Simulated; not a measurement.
# Pd2Li4O4, r2SCAN: a self-consistent calculation at fixed positions

Program: an electronic-structure code (development build), plane waves with its own PAW datasets. The cell is a slab in vacuum. It was generated, and needn't be a real material.

## Input

Lengths are in Å, energies in eV and positions fractional. Keys for the starting density, mixing and convergence are left out.

```yaml
crystal:
  lattice:
    - [3.00536, 0.0, 0.0]
    - [-1.482397, -5.068063, 0.0]
    - [0.0, 0.0, 22.32164099]
  atoms:
    - { symbol: Pd, position: [0.095682, 0.166019, 0.42816838], spin: 1.0 }
    - { symbol: Pd, position: [0.223747, 0.41477, 0.58098098], spin: 1.0 }
    - { symbol: Li, position: [0.831627, 0.67338, 0.46065473] }
    - { symbol: Li, position: [0.949791, 0.914932, 0.61920362] }
    - { symbol: Li, position: [0.278575, 0.597233, 0.38079638] }
    - { symbol: Li, position: [0.429208, 0.859181, 0.5442371] }
    - { symbol: O, position: [0.459466, 0.90985, 0.44337071] }
    - { symbol: O, position: [0.574356, 0.153693, 0.59531031] }
    - { symbol: O, position: [0.686437, 0.365301, 0.40130231] }
    - { symbol: O, position: [0.856319, 0.661438, 0.55352721] }
kpoints:
  mp_grid: { grid: [6, 4, 1], shift: [0.0, 0.0, 0.0] }
magnetization:
  spin_polarized: true
scf:
  occupations: { method: fermi_dirac, width: 0.0267 }
hamiltonian:
  pseudopotentials: { kind: paw }
  xc: r2scan
efield:
  axis: 3
  dipole_correction: true
basis:
  ecutwfc: 500
```

## Result

- Free energy: -17068.2783 eV per cell, -1706.8278 eV per atom (its zero depends on the PAW datasets)
- Energy extrapolated to zero smearing: -17068.2783 eV per cell
- Valence electrons: 72
- k-points at the start of the run: 14
- Spin: collinear, with every site's spin moment under 0.01 μB

Electrons near each atom are the smooth valence density's integral over a sphere (radii in Å: Pd 1.40, Li 1.40, O 0.95). The spheres may overlap, only waves up to 11 Å⁻¹ are summed, and the values aren't ionic charges.

| Atom | Electrons |
|---|---|
| Pd 1 | 17.96 |
| Pd 2 | 17.57 |
| Li 3 | 3.59 |
| Li 4 | 3.31 |
| Li 5 | 3.29 |
| Li 6 | 4.39 |
| O 7 | 5.74 |
| O 8 | 5.71 |
| O 9 | 5.81 |
| O 10 | 5.76 |

Long-wave Fourier components of the smooth valence density, as its integral over the cell times exp(-iG·r), in electrons:

| h k l | d, Å | Re | Im |
|---|---|---|---|
| 0 0 1 | 22.322 | -62.8 | 0.78 |
| 0 0 2 | 11.161 | 38.5 | -1.02 |
| 0 0 3 | 7.441 | -7.76 | 0.45 |
| 0 0 4 | 5.580 | -19.5 | 0.82 |
| 0 1 0 | 5.068 | -3.68 | -15.6 |
| 0 1 1 | 4.942 | 0.60 | 7.70 |
| 0 1 -1 | 4.942 | 4.99 | 17.8 |
| 0 1 2 | 4.615 | 3.56 | 4.73 |
| 0 1 -2 | 4.615 | -4.62 | -15.4 |
| 0 0 5 | 4.464 | 36.2 | -2.34 |
| 0 1 3 | 4.189 | -7.56 | -18.6 |
| 0 1 -3 | 4.189 | 3.28 | 10.2 |
| 0 1 4 | 3.752 | 10.1 | 29.6 |
| 0 1 -4 | 3.752 | -1.87 | -4.22 |

This state isn't known to be the ground state.
